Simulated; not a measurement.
# Pt4Ge2Si4, r2SCAN: a self-consistent calculation at fixed positions

Program: an electronic-structure code (development build), plane waves with its own PAW datasets. The cell is a known structure type with other elements put in, then strained and with its atoms displaced. It was generated, and needn't be a real material.

## Input

Lengths are in Å, energies in eV and positions fractional. Keys for the starting density, mixing and convergence are left out.

```yaml
crystal:
  lattice:
    - [4.668305, 2.512644, 0.116574]
    - [4.724933, -2.609309, 0.104991]
    - [1.443917, -0.032576, -7.17606]
  atoms:
    - { symbol: Pt, position: [0.266808, 0.988692, 0.98642] }
    - { symbol: Pt, position: [0.992228, 0.740829, 0.495658] }
    - { symbol: Pt, position: [0.740063, 0.992763, 0.031313] }
    - { symbol: Pt, position: [0.970786, 0.262025, 0.509431] }
    - { symbol: Ge, position: [0.112472, 0.881684, 0.76009] }
    - { symbol: Ge, position: [0.870905, 0.123599, 0.231563] }
    - { symbol: Si, position: [0.479071, 0.231581, 0.651867] }
    - { symbol: Si, position: [0.733549, 0.533892, 0.844298] }
    - { symbol: Si, position: [0.525498, 0.790583, 0.340878] }
    - { symbol: Si, position: [0.249446, 0.468884, 0.147361] }
kpoints:
  mp_grid: { grid: [4, 4, 3], shift: [0.5, 0.0, 0.5] }
magnetization:
  spin_polarized: false
scf:
  occupations: { method: fermi_dirac, width: 0.0197 }
  lower_state_search: "off"
hamiltonian:
  pseudopotentials: { kind: paw }
  xc: r2scan
basis:
  ecutwfc: 500
```

## Result

- Free energy: -61305.6516 eV per cell, -6130.5652 eV per atom (its zero depends on the PAW datasets)
- Energy extrapolated to zero smearing: -61305.6490 eV per cell
- Valence electrons: 116
- k-points at the start of the run: 24
- Spin: not polarised

Electrons near each atom are the smooth valence density's integral over a sphere (radii in Å: Pt 1.40, Ge 1.40, Si 1.40). The spheres may overlap, only waves up to 11 Å⁻¹ are summed, and the values aren't ionic charges.

| Atom | Electrons |
|---|---|
| Pt 1 | 17.35 |
| Pt 2 | 17.15 |
| Pt 3 | 17.53 |
| Pt 4 | 17.16 |
| Ge 5 | 13.52 |
| Ge 6 | 13.84 |
| Si 7 | 2.91 |
| Si 8 | 2.96 |
| Si 9 | 2.96 |
| Si 10 | 2.96 |

Long-wave Fourier components of the smooth valence density, as its integral over the cell times exp(-iG·r), in electrons:

| h k l | d, Å | Re | Im |
|---|---|---|---|
| 0 0 1 | 7.208 | 2.06 | -1.20 |
| 1 1 0 | 4.625 | 19.1 | 0.84 |
| 0 1 0 | 4.519 | 39.8 | 1.38 |
| 1 0 0 | 4.443 | 37.8 | 4.23 |
| 1 1 1 | 4.243 | 5.57 | 0.54 |
| 0 1 1 | 3.993 | 15.6 | -0.33 |
| 1 0 1 | 3.923 | -9.02 | -1.70 |
| 0 1 -1 | 3.683 | 37.4 | 2.51 |
| 1 0 -1 | 3.655 | -39.9 | -3.85 |
| 1 1 -1 | 3.617 | -4.30 | -0.97 |
| 0 0 2 | 3.604 | 26.1 | -4.70 |
| 1 1 2 | 3.118 | -12.1 | -2.10 |
| 0 1 2 | 2.949 | -0.34 | -1.49 |
| 1 0 2 | 2.914 | 12.9 | -0.11 |

This state isn't known to be the ground state.
